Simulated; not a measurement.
# Cs2Cd2Cl6, PBE: a self-consistent calculation at fixed positions

Program: an electronic-structure code (development build), plane waves with its own PAW datasets. The cell is a known structure type with other elements put in, then strained and with its atoms displaced. It was generated, and needn't be a real material.

## Input

Lengths are in Å, energies in eV and positions fractional. Keys for the starting density, mixing and convergence are left out.

```yaml
crystal:
  lattice:
    - [3.757428, 6.834596, -0.099854]
    - [-3.617815, 6.75399, 0.074062]
    - [-0.151724, -0.012991, 6.607275]
  atoms:
    - { symbol: Cs, position: [0.313187, 0.353259, 0.649208] }
    - { symbol: Cs, position: [0.665973, 0.677783, 0.131906] }
    - { symbol: Cd, position: [0.007637, 0.983868, 0.3871] }
    - { symbol: Cd, position: [0.97133, 0.011637, 0.864794] }
    - { symbol: Cl, position: [0.298467, 0.862304, 0.665997] }
    - { symbol: Cl, position: [0.179126, 0.152503, 0.151953] }
    - { symbol: Cl, position: [0.851678, 0.325169, 0.632247] }
    - { symbol: Cl, position: [0.691331, 0.146431, 0.12336] }
    - { symbol: Cl, position: [0.81825, 0.850791, 0.608448] }
    - { symbol: Cl, position: [0.139058, 0.68638, 0.123859] }
kpoints:
  mp_grid: { grid: [3, 3, 3], shift: [0.5, 0.0, 0.0] }
magnetization:
  spin_polarized: false
scf:
  occupations: { method: fermi_dirac }
  lower_state_search: "off"
hamiltonian:
  pseudopotentials: { kind: paw }
  xc: pbe
basis:
  ecutwfc: 420
```

## Result

- Free energy: -34342.1419 eV per cell, -3434.2142 eV per atom (its zero depends on the PAW datasets)
- Energy extrapolated to zero smearing: -34342.1419 eV per cell
- Valence electrons: 100
- k-points at the start of the run: 14
- Spin: not polarised

Electrons near each atom are the smooth valence density's integral over a sphere (radii in Å: Cs 1.40, Cd 1.40, Cl 1.28). The spheres may overlap, only waves up to 11 Å⁻¹ are summed, and the values aren't ionic charges.

| Atom | Electrons |
|---|---|
| Cs 1 | 6.67 |
| Cs 2 | 6.67 |
| Cd 3 | 18.56 |
| Cd 4 | 18.63 |
| Cl 5 | 6.21 |
| Cl 6 | 6.17 |
| Cl 7 | 6.21 |
| Cl 8 | 6.21 |
| Cl 9 | 6.19 |
| Cl 10 | 6.20 |

Long-wave Fourier components of the smooth valence density, as its integral over the cell times exp(-iG·r), in electrons:

| h k l | d, Å | Re | Im |
|---|---|---|---|
| 1 1 0 | 6.793 | 34.8 | 3.08 |
| 0 0 1 | 6.602 | -0.84 | 2.30 |
| 1 0 0 | 6.535 | 38.4 | 2.05 |
| 0 1 0 | 6.420 | 38.4 | 1.04 |
| 1 0 -1 | 4.747 | -2.69 | 1.23 |
| 1 1 -1 | 4.742 | -0.19 | -2.28 |
| 1 1 1 | 4.727 | -1.58 | 3.19 |
| 0 1 1 | 4.695 | 2.07 | 0.19 |
| 1 0 1 | 4.548 | -3.53 | 3.54 |
| 0 1 -1 | 4.516 | -4.36 | -1.14 |
| 2 1 0 | 3.895 | 29.7 | 4.59 |
| 1 2 0 | 3.822 | 29.8 | 2.07 |
| 1 -1 0 | 3.684 | 29.4 | 1.97 |
| 2 2 0 | 3.397 | 12.3 | 4.89 |

This state isn't known to be the ground state.
